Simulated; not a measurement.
# IrLa2In8, a composed functional: a self-consistent calculation at fixed positions

Program: an electronic-structure code (development build), plane waves with its own PAW datasets. The cell is a slab in vacuum. It was generated, and needn't be a real material.

## Input

Lengths are in Å, energies in eV and positions fractional. Keys for the starting density, mixing and convergence are left out.

```yaml
crystal:
  lattice:
    - [4.832221, 0.0, 0.0]
    - [-0.047792, 4.826752, 0.0]
    - [0.0, 0.0, 26.76406318]
  atoms:
    - { symbol: Ir, position: [0.929973, 0.861673, 0.62964839] }
    - { symbol: La, position: [0.972405, 0.985648, 0.31848537] }
    - { symbol: La, position: [0.961233, 0.90473, 0.49222584] }
    - { symbol: In, position: [0.478944, 0.947539, 0.40580362] }
    - { symbol: In, position: [0.97771, 0.449424, 0.40471891] }
    - { symbol: In, position: [0.917739, 0.341565, 0.67950805] }
    - { symbol: In, position: [0.431527, 0.826375, 0.68240996] }
    - { symbol: In, position: [0.924525, 0.388074, 0.57665869] }
    - { symbol: In, position: [0.451676, 0.901325, 0.57286218] }
    - { symbol: In, position: [0.49456, 0.481827, 0.31759004] }
    - { symbol: In, position: [0.465218, 0.407759, 0.49178679] }
kpoints:
  mp_grid: { grid: [4, 4, 1], shift: [0.0, 0.0, 0.0] }
magnetization:
  spin_polarized: false
scf:
  occupations: { method: fermi_dirac, width: 0.0106 }
  lower_state_search: "off"
hamiltonian:
  pseudopotentials: { kind: paw }
  xc:
    exchange: { pbe: { weight: 1.0, kappa: 1.165, mu: 0.1449 } }
    correlation: pbe
efield:
  axis: 3
  dipole_correction: true
  amplitude: -0.151
basis:
  ecutwfc: 420
```

## Result

- Free energy: -68474.4746 eV per cell, -6224.9522 eV per atom (its zero depends on the PAW datasets)
- Energy extrapolated to zero smearing: -68474.4719 eV per cell
- Valence electrons: 143
- k-points at the start of the run: 10
- Spin: not polarised

Electrons near each atom are the smooth valence density's integral over a sphere (radii in Å: Ir 1.40, La 1.40, In 1.40). The spheres may overlap, only waves up to 11 Å⁻¹ are summed, and the values aren't ionic charges.

| Atom | Electrons |
|---|---|
| Ir 1 | 15.93 |
| La 2 | 8.18 |
| La 3 | 8.27 |
| In 4 | 11.43 |
| In 5 | 11.44 |
| In 6 | 11.44 |
| In 7 | 11.38 |
| In 8 | 11.54 |
| In 9 | 11.49 |
| In 10 | 11.42 |
| In 11 | 11.43 |

Long-wave Fourier components of the smooth valence density, as its integral over the cell times exp(-iG·r), in electrons:

| h k l | d, Å | Re | Im |
|---|---|---|---|
| 0 0 1 | 26.764 | -100 | 10.1 |
| 0 0 2 | 13.382 | 14.8 | -12.9 |
| 0 0 3 | 8.921 | 36.1 | 6.87 |
| 0 0 4 | 6.691 | -25.5 | 2.32 |
| 0 0 5 | 5.353 | -6.36 | -6.38 |
| 1 0 0 | 4.832 | 4.90 | 8.72 |
| 0 1 0 | 4.827 | 2.56 | 8.35 |
| 1 0 1 | 4.755 | -8.30 | 6.13 |
| 1 0 -1 | 4.755 | 1.60 | -17.6 |
| 0 1 1 | 4.750 | -10.5 | 4.08 |
| 0 1 -1 | 4.750 | 6.04 | -14.1 |
| 1 0 2 | 4.545 | 5.36 | -15.5 |
| 1 0 -2 | 4.545 | -8.89 | 13.6 |
| 0 1 2 | 4.540 | 10.5 | -13.4 |

This state isn't known to be the ground state.
